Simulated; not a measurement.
# Cd4Se8, r2SCAN: a self-consistent calculation at fixed positions

Program: an electronic-structure code (development build), plane waves with its own PAW datasets. The cell is a known structure type with other elements put in, then strained and with its atoms displaced. It was generated, and needn't be a real material.

## Input

Lengths are in Å, energies in eV and positions fractional. Keys for the starting density, mixing and convergence are left out.

```yaml
crystal:
  lattice:
    - [6.412884, 0.025161, -0.045913]
    - [0.025161, 6.388303, -0.061012]
    - [-0.045913, -0.061012, 6.370823]
  atoms:
    - { symbol: Cd, position: [0.995, 0.014312, 0.000672] }
    - { symbol: Cd, position: [0.490924, 0.994761, 0.507203] }
    - { symbol: Cd, position: [0.487106, 0.504708, 0.00619] }
    - { symbol: Cd, position: [0.996969, 0.504235, 0.509299] }
    - { symbol: Se, position: [0.376265, 0.387171, 0.394035] }
    - { symbol: Se, position: [0.124371, 0.622049, 0.874225] }
    - { symbol: Se, position: [0.887725, 0.11352, 0.606446] }
    - { symbol: Se, position: [0.610337, 0.881723, 0.109993] }
    - { symbol: Se, position: [0.600278, 0.622917, 0.617077] }
    - { symbol: Se, position: [0.882987, 0.367463, 0.104839] }
    - { symbol: Se, position: [0.11125, 0.876749, 0.364075] }
    - { symbol: Se, position: [0.395429, 0.107022, 0.886636] }
kpoints:
  mp_grid: { grid: [3, 3, 3], shift: [0.0, 0.5, 0.5] }
magnetization:
  spin_polarized: false
scf:
  occupations: { method: fermi_dirac }
  lower_state_search: "off"
hamiltonian:
  pseudopotentials: { kind: paw }
  xc: r2scan
basis:
  ecutwfc: 500
```

## Result

- Free energy: -76900.8837 eV per cell, -6408.4070 eV per atom (its zero depends on the PAW datasets)
- Energy extrapolated to zero smearing: -76900.8685 eV per cell
- Valence electrons: 208
- k-points at the start of the run: 14
- Spin: not polarised

Electrons near each atom are the smooth valence density's integral over a sphere (radii in Å: Cd 1.40, Se 1.40). The spheres may overlap, only waves up to 11 Å⁻¹ are summed, and the values aren't ionic charges.

| Atom | Electrons |
|---|---|
| Cd 1 | 18.91 |
| Cd 2 | 18.84 |
| Cd 3 | 18.84 |
| Cd 4 | 18.83 |
| Se 5 | 15.05 |
| Se 6 | 15.01 |
| Se 7 | 15.00 |
| Se 8 | 15.05 |
| Se 9 | 15.05 |
| Se 10 | 15.01 |
| Se 11 | 15.03 |
| Se 12 | 15.08 |

Long-wave Fourier components of the smooth valence density, as its integral over the cell times exp(-iG·r), in electrons:

| h k l | d, Å | Re | Im |
|---|---|---|---|
| 1 0 0 | 6.412 | -1.40 | -3.21 |
| 0 1 0 | 6.387 | 1.69 | 1.41 |
| 0 0 1 | 6.370 | 0.79 | 1.59 |
| 0 1 -1 | 4.554 | 3.03 | -0.46 |
| 1 0 -1 | 4.551 | -0.56 | 2.71 |
| 1 1 0 | 4.543 | 3.01 | -0.89 |
| 1 -1 0 | 4.508 | -1.96 | 7.09 |
| 1 0 1 | 4.487 | -0.56 | -0.59 |
| 0 1 1 | 4.468 | 1.75 | -3.43 |
| 1 1 -1 | 3.740 | 22.1 | 2.04 |
| 1 -1 1 | 3.686 | 16.9 | -0.94 |
| 1 -1 -1 | 3.674 | 19.1 | 5.98 |
| 1 1 1 | 3.658 | 21.4 | -4.87 |
| 2 0 0 | 3.206 | 69.4 | 5.59 |

This state isn't known to be the ground state.
